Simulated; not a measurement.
# Mg3In3Tm3, PBE: a self-consistent calculation at fixed positions

Program: an electronic-structure code (development build), plane waves with its own PAW datasets. The cell is a known structure type with other elements put in, then strained and with its atoms displaced. It was generated, and needn't be a real material.

## Input

Lengths are in Å, energies in eV and positions fractional. Keys for the starting density, mixing and convergence are left out.

```yaml
crystal:
  lattice:
    - [3.64805, 6.415208, -0.019271]
    - [-3.702241, 6.446495, -0.010141]
    - [-0.004649, -0.008647, 3.835119]
  atoms:
    - { symbol: Mg, position: [0.01732, 0.014974, 0.55041] }
    - { symbol: In, position: [0.664765, 0.280476, 0.98005] }
    - { symbol: In, position: [0.285171, 0.00768, 0.005036] }
    - { symbol: In, position: [0.986171, 0.788255, 0.041798] }
    - { symbol: Tm, position: [0.392893, 0.617085, 0.468885] }
    - { symbol: Tm, position: [0.557718, 0.060984, 0.567272] }
    - { symbol: Tm, position: [0.986641, 0.403343, 0.447522] }
    - { symbol: Mg, position: [0.310597, 0.292532, 0.094384] }
    - { symbol: Mg, position: [0.673348, 0.666473, 0.023679] }
kpoints:
  mp_grid: { grid: [3, 3, 5], shift: [0.5, 0.0, 0.0] }
magnetization:
  spin_polarized: false
scf:
  occupations: { method: fermi_dirac }
  lower_state_search: "off"
hamiltonian:
  pseudopotentials: { kind: paw }
  xc: pbe
basis:
  ecutwfc: 420
```

## Result

- Free energy: -61294.8793 eV per cell, -6810.5421 eV per atom (its zero depends on the PAW datasets)
- Energy extrapolated to zero smearing: -61294.3377 eV per cell
- Valence electrons: 138
- k-points at the start of the run: 23
- Spin: not polarised

Electrons near each atom are the smooth valence density's integral over a sphere (radii in Å: Mg 1.40, In 1.40, Tm 1.40). The spheres may overlap, only waves up to 11 Å⁻¹ are summed, and the values aren't ionic charges.

| Atom | Electrons |
|---|---|
| Mg 1 | 9.34 |
| In 2 | 11.81 |
| In 3 | 11.94 |
| In 4 | 11.65 |
| Tm 5 | 21.02 |
| Tm 6 | 21.23 |
| Tm 7 | 21.08 |
| Mg 8 | 9.79 |
| Mg 9 | 9.28 |

Long-wave Fourier components of the smooth valence density, as its integral over the cell times exp(-iG·r), in electrons:

| h k l | d, Å | Re | Im |
|---|---|---|---|
| 1 1 0 | 6.431 | -4.39 | -0.33 |
| 0 1 0 | 6.405 | 0.78 | -8.14 |
| 1 0 0 | 6.358 | -10.6 | -5.54 |
| 0 0 1 | 3.835 | -16.8 | -6.57 |
| 1 2 0 | 3.717 | -3.36 | 33.8 |
| 2 1 0 | 3.690 | -11.4 | -18.2 |
| 1 -1 0 | 3.675 | -11.9 | 1.18 |
| 1 1 -1 | 3.300 | 2.67 | -0.47 |
| 0 1 -1 | 3.291 | 5.30 | -12.1 |
| 1 0 -1 | 3.290 | 8.07 | 12.2 |
| 0 1 1 | 3.290 | 9.06 | 20.2 |
| 1 1 1 | 3.287 | -6.79 | 5.13 |
| 1 0 1 | 3.278 | -7.04 | -2.70 |
| 2 2 0 | 3.215 | 17.8 | 6.08 |

This state isn't known to be the ground state.
